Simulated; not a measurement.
# EuCsP2, PBE: a self-consistent calculation at fixed positions

Program: an electronic-structure code (development build), plane waves with its own PAW datasets. The cell is a known structure type with other elements put in, then strained and with its atoms displaced. It was generated, and needn't be a real material.

## Input

Lengths are in Å, energies in eV and positions fractional. Keys for the starting density, mixing and convergence are left out.

```yaml
crystal:
  lattice:
    - [3.789331, -0.069924, -0.067158]
    - [-1.955222, 3.315734, 0.144219]
    - [-2.037248, 1.361389, 7.312122]
  atoms:
    - { symbol: Eu, position: [0.509616, 0.531688, 0.505351] }
    - { symbol: Cs, position: [0.012845, 0.007441, 0.001416] }
    - { symbol: P, position: [0.222464, 0.793718, 0.672935] }
    - { symbol: P, position: [0.829069, 0.219568, 0.35202] }
kpoints:
  mp_grid: { grid: [6, 6, 3], shift: [0.0, 0.0, 0.5] }
magnetization:
  spin_polarized: false
scf:
  occupations: { method: fermi_dirac }
  lower_state_search: "off"
hamiltonian:
  pseudopotentials: { kind: paw }
  xc: pbe
basis:
  ecutwfc: 420
```

## Result

- Free energy: -15942.2354 eV per cell, -3985.5588 eV per atom (its zero depends on the PAW datasets)
- Energy extrapolated to zero smearing: -15941.9435 eV per cell
- Valence electrons: 36
- k-points at the start of the run: 56
- Spin: not polarised

Electrons near each atom are the smooth valence density's integral over a sphere (radii in Å: Eu 1.40, Cs 1.40, P 1.39). The spheres may overlap, only waves up to 11 Å⁻¹ are summed, and the values aren't ionic charges.

| Atom | Electrons |
|---|---|
| Eu 1 | 15.57 |
| Cs 2 | 6.77 |
| P 3 | 4.79 |
| P 4 | 4.95 |

Long-wave Fourier components of the smooth valence density, as its integral over the cell times exp(-iG·r), in electrons:

| h k l | d, Å | Re | Im |
|---|---|---|---|
| 0 0 1 | 7.227 | -12.5 | 0.81 |
| 0 0 2 | 3.613 | 13.0 | -0.48 |
| 1 -1 -1 | 3.321 | -6.76 | -1.92 |
| 0 1 0 | 3.207 | -5.54 | 1.83 |
| 1 0 0 | 3.195 | -5.34 | 0.10 |
| 0 1 1 | 3.192 | 9.35 | -2.08 |
| 1 -1 0 | 3.128 | 9.79 | 1.70 |
| 1 0 -1 | 3.091 | 9.27 | -0.17 |
| 1 -1 -2 | 2.918 | 15.0 | 2.00 |
| 1 0 1 | 2.779 | 13.2 | -1.52 |
| 0 1 -1 | 2.725 | 13.0 | -1.43 |
| 0 1 2 | 2.698 | -3.90 | 1.70 |
| 1 0 -2 | 2.585 | -4.45 | -0.18 |
| 1 -1 1 | 2.565 | -3.95 | -1.41 |

This state isn't known to be the ground state.
